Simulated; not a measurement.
# Ru2Si2Ho, r2SCAN: a self-consistent calculation at fixed positions

Program: an electronic-structure code (development build), plane waves with its own PAW datasets. The cell matches entry 1538184 of the Crystallography Open Database, at 0.967 times its volume per atom.

## Input

Lengths are in Å, energies in eV and positions fractional. Keys for the starting density, mixing and convergence are left out.

```yaml
crystal:
  lattice:
    - [-2.05132837, 2.05132837, 4.70566281]
    - [2.05132837, -2.05132837, 4.70566281]
    - [2.05132837, 2.05132837, -4.70566281]
  atoms:
    - { symbol: Ru, position: [0.75, 0.25, 0.5], spin: 2.0 }
    - { symbol: Ru, position: [0.25, 0.75, 0.5], spin: 2.0 }
    - { symbol: Si, position: [0.369, 0.369, 0.0] }
    - { symbol: Si, position: [0.631, 0.631, 0.0] }
    - { symbol: Ho, position: [0.0, 0.0, 0.0], spin: 4.0 }
kpoints:
  mp_grid: { grid: [5, 5, 6], shift: [0.0, 0.0, 0.5] }
magnetization:
  spin_polarized: true
scf:
  occupations: { method: fermi_dirac }
hamiltonian:
  pseudopotentials: { kind: paw }
  xc: r2scan
basis:
  ecutwfc: 500
```

## Result

- Free energy: -24396.2663 eV per cell, -4879.2533 eV per atom (its zero depends on the PAW datasets)
- Energy extrapolated to zero smearing: -24396.2250 eV per cell
- Valence electrons: 61
- k-points at the start of the run: 75 (the crystal's symmetry wasn't imposed)
- Spin: collinear
- Total spin moment of the cell: about 4.1 μB

Electrons near each atom are the smooth valence density's integral over a sphere (radii in Å: Ru 1.40, Si 1.40, Ho 1.40). The spheres may overlap, only waves up to 11 Å⁻¹ are summed, and the values aren't ionic charges. The spin moments are the program's own, from other spheres that don't overlap.

| Atom | Electrons | Spin moment, μB |
|---|---|---|
| Ru 1 | 15.65 | 0.01 |
| Ru 2 | 15.65 | 0.01 |
| Si 3 | 4.17 | 0.00 |
| Si 4 | 4.17 | 0.00 |
| Ho 5 | 18.77 | 3.99 |

Long-wave Fourier components of the smooth valence density, as its integral over the cell times exp(-iG·r), in electrons:

| h k l | d, Å | Re | Im |
|---|---|---|---|
| 1 1 -1 | 4.706 | -9.33 | 0.00 |
| 0 1 0 | 3.761 | 12.9 | 0.00 |
| 0 1 -1 | 3.761 | 12.9 | 0.00 |
| 1 0 0 | 3.761 | 12.9 | 0.00 |
| 1 0 -1 | 3.761 | 12.9 | 0.00 |
| 0 0 1 | 2.901 | -3.75 | 0.00 |
| 1 -1 0 | 2.901 | -3.76 | 0.00 |
| 1 2 -2 | 2.492 | 12.4 | 0.00 |
| 1 2 -1 | 2.492 | 12.5 | 0.00 |
| 2 1 -2 | 2.492 | 12.5 | 0.00 |
| 2 1 -1 | 2.492 | 12.4 | 0.00 |
| 0 2 -1 | 2.470 | 27.1 | 0.00 |
| 1 1 0 | 2.470 | 27.1 | 0.00 |
| 1 1 -2 | 2.470 | 27.1 | 0.00 |

This state isn't known to be the ground state. An open f shell has many self-consistent states, and a run often ends in a higher one.
